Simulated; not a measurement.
# N2Y2, PBE: a self-consistent calculation at fixed positions

Program: an electronic-structure code (development build), plane waves with its own PAW datasets. The cell is strained, with displaced atoms. It was generated, and needn't be a real material.

## Input

Lengths are in Å, energies in eV and positions fractional. Keys for the starting density, mixing and convergence are left out.

```yaml
crystal:
  lattice:
    - [-2.458953, 4.856422, 2.449046]
    - [2.358481, -0.043021, 2.434616]
    - [2.362143, 2.403147, -0.046683]
  atoms:
    - { symbol: "N", position: [0.006922, 0.015681, 0.995507] }
    - { symbol: "N", position: [0.502176, 0.493879, 0.981725] }
    - { symbol: "Y", position: [0.258779, 0.731282, 0.484496] }
    - { symbol: "Y", position: [0.759092, 0.278491, 0.470964] }
kpoints:
  mp_grid: { grid: [3, 6, 6], shift: [0.5, 0.5, 0.0] }
magnetization:
  spin_polarized: false
scf:
  occupations: { method: fermi_dirac }
  lower_state_search: "off"
hamiltonian:
  pseudopotentials: { kind: paw }
  xc: pbe
basis:
  ecutwfc: 420
```

## Result

- Free energy: -8472.0186 eV per cell, -2118.0046 eV per atom (its zero depends on the PAW datasets)
- Energy extrapolated to zero smearing: -8472.0175 eV per cell
- Valence electrons: 32
- k-points at the start of the run: 54
- Spin: not polarised

Electrons near each atom are the smooth valence density's integral over a sphere (radii in Å: N 1.02, Y 1.40). The spheres may overlap, only waves up to 11 Å⁻¹ are summed, and the values aren't ionic charges.

| Atom | Electrons |
|---|---|
| N 1 | 4.86 |
| N 2 | 4.87 |
| Y 3 | 9.11 |
| Y 4 | 9.10 |

Long-wave Fourier components of the smooth valence density, as its integral over the cell times exp(-iG·r), in electrons:

| h k l | d, Å | Re | Im |
|---|---|---|---|
| 1 0 0 | 5.646 | 0.01 | -0.14 |
| 0 1 0 | 2.956 | -1.56 | -0.44 |
| 1 0 1 | 2.928 | 0.45 | -0.37 |
| 0 1 1 | 2.852 | 1.08 | -0.66 |
| 2 0 0 | 2.823 | -3.13 | 0.73 |
| 0 0 1 | 2.816 | -3.08 | -0.90 |
| 1 -1 0 | 2.811 | -3.06 | 0.26 |
| 1 1 1 | 2.745 | -3.04 | -0.42 |
| 1 1 0 | 2.461 | 13.9 | -1.04 |
| 2 0 1 | 2.426 | 13.7 | 0.30 |
| 1 -1 -1 | 2.385 | 13.2 | -1.65 |
| 1 0 -1 | 2.245 | -0.29 | 0.21 |
| 2 -1 0 | 2.228 | 1.03 | 0.11 |
| 2 1 1 | 2.207 | -0.76 | -0.69 |

This state isn't known to be the ground state.
